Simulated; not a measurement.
# Bi2O4BrCs, r2SCAN: a self-consistent calculation at fixed positions

Program: an electronic-structure code (development build), plane waves with its own PAW datasets. The cell is disordered. It was generated, and needn't be a real material.

## Input

Lengths are in Å, energies in eV and positions fractional. Keys for the starting density, mixing and convergence are left out.

```yaml
crystal:
  lattice:
    - [5.514553, 0.496035, 0.319387]
    - [0.001513, 5.589616, -0.240724]
    - [-0.519065, 0.752762, 5.512159]
  atoms:
    - { symbol: Bi, position: [0.613802, 0.387519, 0.868378] }
    - { symbol: Bi, position: [0.122984, 0.167782, 0.982109] }
    - { symbol: O, position: [0.252775, 0.551233, 0.103737] }
    - { symbol: O, position: [0.957843, 0.16688, 0.569533] }
    - { symbol: O, position: [0.172413, 0.366714, 0.394425] }
    - { symbol: O, position: [0.975787, 0.492005, 0.646359] }
    - { symbol: Br, position: [0.244759, 0.759497, 0.73207] }
    - { symbol: Cs, position: [0.65716, 0.844497, 0.285416] }
kpoints:
  mp_grid: { grid: [3, 3, 3], shift: [0.0, 0.0, 0.0] }
magnetization:
  spin_polarized: false
scf:
  occupations: { method: tetrahedron }
  lower_state_search: "off"
hamiltonian:
  pseudopotentials: { kind: paw }
  xc: r2scan
total_charge: -1
basis:
  ecutwfc: 500
```

## Result

- Free energy: -35554.5654 eV per cell, -4444.3207 eV per atom (its zero depends on the PAW datasets)
- Valence electrons: 71
- k-points at the start of the run: 14
- Spin: not polarised

Electrons near each atom are the smooth valence density's integral over a sphere (radii in Å: Bi 1.40, O 0.95, Br 1.40, Cs 1.40). The spheres may overlap, only waves up to 11 Å⁻¹ are summed, and the values aren't ionic charges.

| Atom | Electrons |
|---|---|
| Bi 1 | 12.84 |
| Bi 2 | 12.74 |
| O 3 | 5.48 |
| O 4 | 5.43 |
| O 5 | 5.35 |
| O 6 | 5.44 |
| Br 7 | 6.21 |
| Cs 8 | 6.74 |

Long-wave Fourier components of the smooth valence density, as its integral over the cell times exp(-iG·r), in electrons:

| h k l | d, Å | Re | Im |
|---|---|---|---|
| 0 0 1 | 5.561 | 9.71 | 9.43 |
| 0 1 0 | 5.548 | -11.2 | -15.2 |
| 1 0 0 | 5.522 | 9.53 | -8.86 |
| 0 1 1 | 4.128 | 4.85 | -11.7 |
| 1 1 0 | 4.102 | 2.71 | -8.57 |
| 1 0 -1 | 3.982 | -3.71 | -7.37 |
| 1 0 1 | 3.857 | -10.1 | -2.58 |
| 0 1 -1 | 3.754 | -7.03 | -0.79 |
| 1 -1 0 | 3.749 | 4.81 | 10.3 |
| 1 1 1 | 3.377 | 15.5 | 10.5 |
| 1 -1 -1 | 3.240 | -5.03 | -1.76 |
| 1 1 -1 | 3.231 | 1.95 | -14.3 |
| 1 -1 1 | 2.993 | 19.8 | -12.3 |
| 0 0 2 | 2.780 | 5.62 | 2.15 |

This state isn't known to be the ground state.
